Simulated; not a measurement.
# Tl2K2O2, r2SCAN: a self-consistent calculation at fixed positions

Program: an electronic-structure code (development build), plane waves with its own PAW datasets. The cell matches entry 1528008 of the Crystallography Open Database, at 1.030 times its volume per atom.

## Input

Lengths are in Å, energies in eV and positions fractional. Keys for the starting density, mixing and convergence are left out.

```yaml
crystal:
  lattice:
    - [0.0, 3.656826, 0.0]
    - [6.498667, -1.828413, 0.0]
    - [1.802984, 0.0, -6.086772]
  atoms:
    - { symbol: Tl, position: [0.362, 0.724, 0.851] }
    - { symbol: Tl, position: [0.638, 0.276, 0.149] }
    - { symbol: K, position: [0.128, 0.256, 0.654] }
    - { symbol: K, position: [0.872, 0.744, 0.346] }
    - { symbol: O, position: [0.748, 0.496, 0.76] }
    - { symbol: O, position: [0.252, 0.504, 0.24] }
kpoints:
  mp_grid: { grid: [5, 3, 3], shift: [0.0, 0.0, 0.0] }
magnetization:
  spin_polarized: false
scf:
  occupations: { method: tetrahedron }
  lower_state_search: "off"
hamiltonian:
  pseudopotentials: { kind: paw }
  xc: r2scan
basis:
  ecutwfc: 500
```

## Result

- Free energy: -27140.5163 eV per cell, -4523.4194 eV per atom (its zero depends on the PAW datasets)
- Valence electrons: 56
- k-points at the start of the run: 23
- Spin: not polarised

Electrons near each atom are the smooth valence density's integral over a sphere (radii in Å: Tl 1.40, K 1.40, O 0.95). The spheres may overlap, only waves up to 11 Å⁻¹ are summed, and the values aren't ionic charges.

| Atom | Electrons |
|---|---|
| Tl 1 | 11.22 |
| Tl 2 | 11.22 |
| K 3 | 7.88 |
| K 4 | 7.88 |
| O 5 | 5.55 |
| O 6 | 5.55 |

Long-wave Fourier components of the smooth valence density, as its integral over the cell times exp(-iG·r), in electrons:

| h k l | d, Å | Re | Im |
|---|---|---|---|
| 0 1 0 | 6.231 | -15.7 | 0.00 |
| 0 0 1 | 6.087 | 5.07 | 0.00 |
| 0 1 1 | 5.146 | -6.60 | 0.00 |
| 0 1 -1 | 3.843 | 1.62 | 0.00 |
| 1 0 0 | 3.509 | -2.72 | 0.00 |
| 1 -1 0 | 3.509 | -2.72 | 0.00 |
| 0 2 1 | 3.161 | 0.64 | 0.00 |
| 1 0 1 | 3.151 | -4.04 | 0.00 |
| 1 -1 -1 | 3.151 | -4.04 | 0.00 |
| 0 2 0 | 3.115 | -14.7 | 0.00 |
| 0 1 2 | 3.104 | -13.2 | 0.00 |
| 0 0 2 | 3.043 | -17.3 | 0.00 |
| 1 0 -1 | 2.940 | -14.4 | 0.00 |
| 1 -1 1 | 2.940 | -14.4 | 0.00 |

This state isn't known to be the ground state.
